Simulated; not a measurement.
# Sb4Cd4Br4S7Mg, r2SCAN: a self-consistent calculation at fixed positions

Program: an electronic-structure code (development build), plane waves with its own PAW datasets. The cell is a crystal's, with a point defect. It was generated, and needn't be a real material.

## Input

Lengths are in Å, energies in eV and positions fractional. Keys for the starting density, mixing and convergence are left out.

```yaml
crystal:
  lattice:
    - [0.071732, 7.641466, 0.103971]
    - [6.59818, -1.851344, -0.080271]
    - [0.272451, -0.126031, -9.337025]
  atoms:
    - { symbol: Sb, position: [0.126752, 0.557339, 0.319831] }
    - { symbol: Sb, position: [0.646963, 0.567756, 0.31396] }
    - { symbol: Sb, position: [0.351142, 0.410685, 0.692179] }
    - { symbol: Sb, position: [0.84342, 0.426113, 0.685339] }
    - { symbol: Cd, position: [0.988859, 0.988576, 0.996167] }
    - { symbol: Cd, position: [0.49814, 0.98501, 0.994844] }
    - { symbol: Cd, position: [0.006233, 0.990952, 0.509436] }
    - { symbol: Cd, position: [0.489165, 0.997562, 0.502473] }
    - { symbol: Br, position: [0.198501, 0.695141, 0.904952] }
    - { symbol: Br, position: [0.683884, 0.733056, 0.928863] }
    - { symbol: Br, position: [0.324099, 0.258758, 0.08895] }
    - { symbol: Br, position: [0.818248, 0.262187, 0.079631] }
    - { symbol: S, position: [0.182454, 0.713295, 0.549829] }
    - { symbol: S, position: [0.671436, 0.702999, 0.552761] }
    - { symbol: Mg, position: [0.325641, 0.292599, 0.455589] }
    - { symbol: S, position: [0.825378, 0.287463, 0.443151] }
    - { symbol: S, position: [0.455876, 0.828581, 0.256503] }
    - { symbol: S, position: [0.954725, 0.845396, 0.25485] }
    - { symbol: S, position: [0.051472, 0.162617, 0.749582] }
    - { symbol: S, position: [0.533048, 0.166354, 0.743458] }
kpoints:
  mp_grid: { grid: [3, 3, 2], shift: [0.5, 0.0, 0.0] }
magnetization:
  spin_polarized: false
scf:
  occupations: { method: fermi_dirac }
  lower_state_search: "off"
hamiltonian:
  pseudopotentials: { kind: paw }
  xc: r2scan
total_charge: -1
basis:
  ecutwfc: 500
```

## Result

- Free energy: -78506.2431 eV per cell, -3925.3122 eV per atom (its zero depends on the PAW datasets)
- Energy extrapolated to zero smearing: -78506.1360 eV per cell
- Valence electrons: 221
- k-points at the start of the run: 10
- Spin: not polarised

Electrons near each atom are the smooth valence density's integral over a sphere (radii in Å: Sb 1.40, Cd 1.40, Br 1.40, S 1.32, Mg 1.40). The spheres may overlap, only waves up to 11 Å⁻¹ are summed, and the values aren't ionic charges.

| Atom | Electrons |
|---|---|
| Sb 1 | 13.02 |
| Sb 2 | 13.04 |
| Sb 3 | 13.25 |
| Sb 4 | 12.92 |
| Cd 5 | 18.70 |
| Cd 6 | 18.70 |
| Cd 7 | 18.75 |
| Cd 8 | 18.79 |
| Br 9 | 6.12 |
| Br 10 | 6.19 |
| Br 11 | 6.12 |
| Br 12 | 6.14 |
| S 13 | 5.42 |
| S 14 | 5.39 |
| Mg 15 | 9.31 |
| S 16 | 5.37 |
| S 17 | 5.34 |
| S 18 | 5.35 |
| S 19 | 5.40 |
| S 20 | 5.44 |

Long-wave Fourier components of the smooth valence density, as its integral over the cell times exp(-iG·r), in electrons:

| h k l | d, Å | Re | Im |
|---|---|---|---|
| 0 0 1 | 9.332 | -25.0 | 1.69 |
| 1 0 0 | 7.376 | -2.40 | -3.98 |
| 0 1 0 | 6.611 | 26.3 | -2.76 |
| 1 0 -1 | 5.832 | -0.72 | 7.10 |
| 1 0 1 | 5.742 | 2.36 | 5.84 |
| 1 -1 0 | 5.718 | 4.97 | -2.70 |
| 0 1 1 | 5.493 | 38.1 | 8.04 |
| 0 1 -1 | 5.301 | 1.52 | 3.43 |
| 1 -1 -1 | 4.977 | -3.53 | 6.70 |
| 1 -1 1 | 4.781 | -2.82 | 6.93 |
| 0 0 2 | 4.666 | 44.0 | 2.70 |
| 1 1 0 | 4.388 | -5.42 | 2.03 |
| 1 1 1 | 3.995 | 2.58 | 1.81 |
| 1 0 -2 | 3.972 | -4.47 | -2.50 |

This state isn't known to be the ground state.
